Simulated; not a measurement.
# Te4Os2, LDA with spin-orbit coupling: a self-consistent calculation at fixed positions

Program: an electronic-structure code (development build), plane waves with its own PAW datasets. The cell is a known structure type with other elements put in, then strained and with its atoms displaced. It was generated, and needn't be a real material.

## Input

Lengths are in Å, energies in eV and positions fractional. Keys for the starting density, mixing and convergence are left out.

```yaml
crystal:
  lattice:
    - [4.017644, 0.015128, -0.00243]
    - [0.015128, 4.014866, -0.003946]
    - [-0.004965, -0.008062, 8.19618]
  atoms:
    - { symbol: Te, position: [0.998968, 0.056955, 0.990876] }
    - { symbol: Te, position: [0.503057, 0.501016, 0.990628] }
    - { symbol: Te, position: [0.430882, 0.898204, 0.667413] }
    - { symbol: Te, position: [0.030893, 0.544578, 0.380902] }
    - { symbol: Os, position: [0.417732, 0.025117, 0.246303], spin: 2, spin_axis: [-0.00061, -0.00098, 1.0] }
    - { symbol: Os, position: [0.003069, 0.486117, 0.719788], spin: 2, spin_axis: [-0.00061, -0.00098, 1.0] }
kpoints:
  mp_grid: { grid: [5, 5, 3], shift: [0.5, 0.0, 0.5] }
magnetization:
  noncollinear: true
  spin_orbit: true
scf:
  occupations: { method: fermi_dirac }
hamiltonian:
  pseudopotentials: { kind: paw_fr }
  xc: lda
basis:
  ecutwfc: 420
```

## Result

- Free energy: -49605.6320 eV per cell, -8267.6053 eV per atom (its zero depends on the PAW datasets)
- Energy extrapolated to zero smearing: -49605.5487 eV per cell
- Valence electrons: 96
- k-points at the start of the run: 75
- Spin: spinor wavefunctions, with every site's spin moment under 0.01 μB

Electrons near each atom are the smooth valence density's integral over a sphere (radii in Å: Te 1.40, Os 1.40). The spheres may overlap, only waves up to 11 Å⁻¹ are summed, and the values aren't ionic charges.

| Atom | Electrons |
|---|---|
| Te 1 | 14.35 |
| Te 2 | 14.32 |
| Te 3 | 14.25 |
| Te 4 | 14.07 |
| Os 5 | 14.68 |
| Os 6 | 14.91 |

Long-wave Fourier components of the smooth valence density, as its integral over the cell times exp(-iG·r), in electrons:

| h k l | d, Å | Re | Im |
|---|---|---|---|
| 0 0 1 | 8.196 | 8.74 | 4.18 |
| 0 0 2 | 4.098 | -4.47 | -0.62 |
| 1 0 0 | 4.018 | 2.38 | -12.8 |
| 0 1 0 | 4.015 | -2.66 | 3.32 |
| 1 0 -1 | 3.609 | -2.54 | -0.19 |
| 0 1 -1 | 3.608 | 9.07 | -2.31 |
| 1 0 1 | 3.606 | -7.73 | 8.08 |
| 0 1 1 | 3.603 | 0.74 | -15.5 |
| 0 1 -2 | 2.871 | -7.49 | 8.54 |
| 1 0 -2 | 2.871 | 6.06 | -6.36 |
| 1 0 2 | 2.867 | 2.33 | 19.5 |
| 0 1 2 | 2.865 | -3.21 | -15.8 |
| 1 1 0 | 2.851 | -11.5 | -10.7 |
| 1 -1 0 | 2.829 | -15.4 | -0.39 |

This state isn't known to be the ground state.
